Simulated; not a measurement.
# PbZn3PBi2, a composed functional: a self-consistent calculation at fixed positions

Program: an electronic-structure code (development build), plane waves with its own PAW datasets. The cell is a stack of two films. It was generated, and needn't be a real material.

## Input

Lengths are in Å, energies in eV and positions fractional. Keys for the starting density, mixing and convergence are left out.

```yaml
crystal:
  lattice:
    - [4.742757, 0.000531, -0.016624]
    - [2.371838, 4.076319, 0.028465]
    - [-0.042512, 0.108598, 12.112156]
  atoms:
    - { symbol: Pb, position: [0.355628, 0.629645, 0.078381] }
    - { symbol: Zn, position: [0.969007, 0.272831, 0.254033] }
    - { symbol: P, position: [0.718092, 0.905402, 0.167542] }
    - { symbol: Bi, position: [0.362585, 0.437197, 0.493422] }
    - { symbol: Bi, position: [0.759478, 0.796197, 0.796702] }
    - { symbol: Zn, position: [0.369643, 0.458076, 0.862891] }
    - { symbol: Zn, position: [0.753934, 0.770914, 0.569381] }
kpoints:
  mp_grid: { grid: [5, 5, 2], shift: [0.0, 0.0, 0.0] }
magnetization:
  spin_polarized: false
scf:
  occupations: { method: fermi_dirac }
  lower_state_search: "off"
hamiltonian:
  pseudopotentials: { kind: paw }
  xc: { exchange: r2scan, correlation: pbe }
basis:
  ecutwfc: 500
```

## Result

- Free energy: -47468.1732 eV per cell, -6781.1676 eV per atom (its zero depends on the PAW datasets)
- Energy extrapolated to zero smearing: -47468.1054 eV per cell
- Valence electrons: 85
- k-points at the start of the run: 26
- Spin: not polarised

Electrons near each atom are the smooth valence density's integral over a sphere (radii in Å: Pb 1.40, Zn 1.40, P 1.39, Bi 1.40). The spheres may overlap, only waves up to 11 Å⁻¹ are summed, and the values aren't ionic charges.

| Atom | Electrons |
|---|---|
| Pb 1 | 11.89 |
| Zn 2 | 10.77 |
| P 3 | 4.21 |
| Bi 4 | 12.76 |
| Bi 5 | 12.85 |
| Zn 6 | 11.11 |
| Zn 7 | 11.06 |

Long-wave Fourier components of the smooth valence density, as its integral over the cell times exp(-iG·r), in electrons:

| h k l | d, Å | Re | Im |
|---|---|---|---|
| 0 0 1 | 12.111 | 0.61 | 4.88 |
| 0 0 2 | 6.055 | 1.04 | -2.07 |
| 1 1 0 | 4.100 | -3.67 | 16.8 |
| 1 0 0 | 4.099 | -9.52 | 2.33 |
| 0 1 0 | 4.076 | -20.1 | 12.1 |
| 0 0 3 | 4.037 | -29.9 | 6.78 |
| 1 0 -1 | 3.900 | 4.44 | 2.24 |
| 1 1 1 | 3.887 | -4.32 | -15.1 |
| 0 1 1 | 3.884 | -17.7 | 2.48 |
| 1 1 -1 | 3.880 | 29.9 | 10.4 |
| 1 0 1 | 3.865 | -11.1 | -17.8 |
| 0 1 -1 | 3.842 | 14.5 | 4.28 |
| 1 0 -2 | 3.418 | -21.8 | -12.7 |
| 0 1 2 | 3.410 | 0.09 | 1.49 |

This state isn't known to be the ground state.
